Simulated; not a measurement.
# Ru2Au2Eu, PBE: a self-consistent calculation at fixed positions

Program: an electronic-structure code (development build), plane waves with its own PAW datasets. The cell is a known structure type with other elements put in, then strained and with its atoms displaced. It was generated, and needn't be a real material.

## Input

Lengths are in Å, energies in eV and positions fractional. Keys for the starting density, mixing and convergence are left out.

```yaml
crystal:
  lattice:
    - [4.373974, 0.000173, -0.000219]
    - [-2.186837, 3.787949, 0.000193]
    - [-0.000368, 0.000162, 7.332104]
  atoms:
    - { symbol: Ru, position: [0.342088, 0.673881, 0.262105] }
    - { symbol: Ru, position: [0.671192, 0.334942, 0.746049] }
    - { symbol: Au, position: [0.336917, 0.653101, 0.61089] }
    - { symbol: Au, position: [0.670916, 0.337789, 0.371829] }
    - { symbol: Eu, position: [0.005956, 0.987985, 0.005725] }
kpoints:
  mp_grid: { grid: [5, 5, 3], shift: [0.0, 0.0, 0.5] }
magnetization:
  spin_polarized: false
scf:
  occupations: { method: fermi_dirac }
  lower_state_search: "off"
hamiltonian:
  pseudopotentials: { kind: paw }
  xc: pbe
basis:
  ecutwfc: 420
```

## Result

- Free energy: -46812.1264 eV per cell, -9362.4253 eV per atom (its zero depends on the PAW datasets)
- Energy extrapolated to zero smearing: -46811.6317 eV per cell
- Valence electrons: 87
- k-points at the start of the run: 38
- Spin: not polarised

Electrons near each atom are the smooth valence density's integral over a sphere (radii in Å: Ru 1.40, Au 1.40, Eu 1.40). The spheres may overlap, only waves up to 11 Å⁻¹ are summed, and the values aren't ionic charges.

| Atom | Electrons |
|---|---|
| Ru 1 | 15.00 |
| Ru 2 | 14.87 |
| Au 3 | 17.85 |
| Au 4 | 17.85 |
| Eu 5 | 14.66 |

Long-wave Fourier components of the smooth valence density, as its integral over the cell times exp(-iG·r), in electrons:

| h k l | d, Å | Re | Im |
|---|---|---|---|
| 0 0 1 | 7.332 | -11.8 | -1.88 |
| 1 0 0 | 3.788 | -14.1 | 0.41 |
| 0 1 0 | 3.788 | -14.9 | 0.75 |
| 1 -1 0 | 3.788 | -12.7 | -0.48 |
| 0 0 2 | 3.666 | -9.35 | 0.54 |
| 1 0 -1 | 3.366 | 23.3 | 0.16 |
| 0 1 1 | 3.365 | 25.1 | -0.97 |
| 1 -1 -1 | 3.365 | 16.6 | -3.62 |
| 1 0 1 | 3.365 | 17.3 | 1.15 |
| 0 1 -1 | 3.365 | 17.3 | 0.58 |
| 1 -1 1 | 3.365 | 22.0 | -2.32 |
| 1 0 -2 | 2.635 | 32.5 | -1.91 |
| 1 -1 -2 | 2.634 | -0.22 | 3.08 |
| 0 1 2 | 2.634 | 31.3 | 1.72 |

This state isn't known to be the ground state.
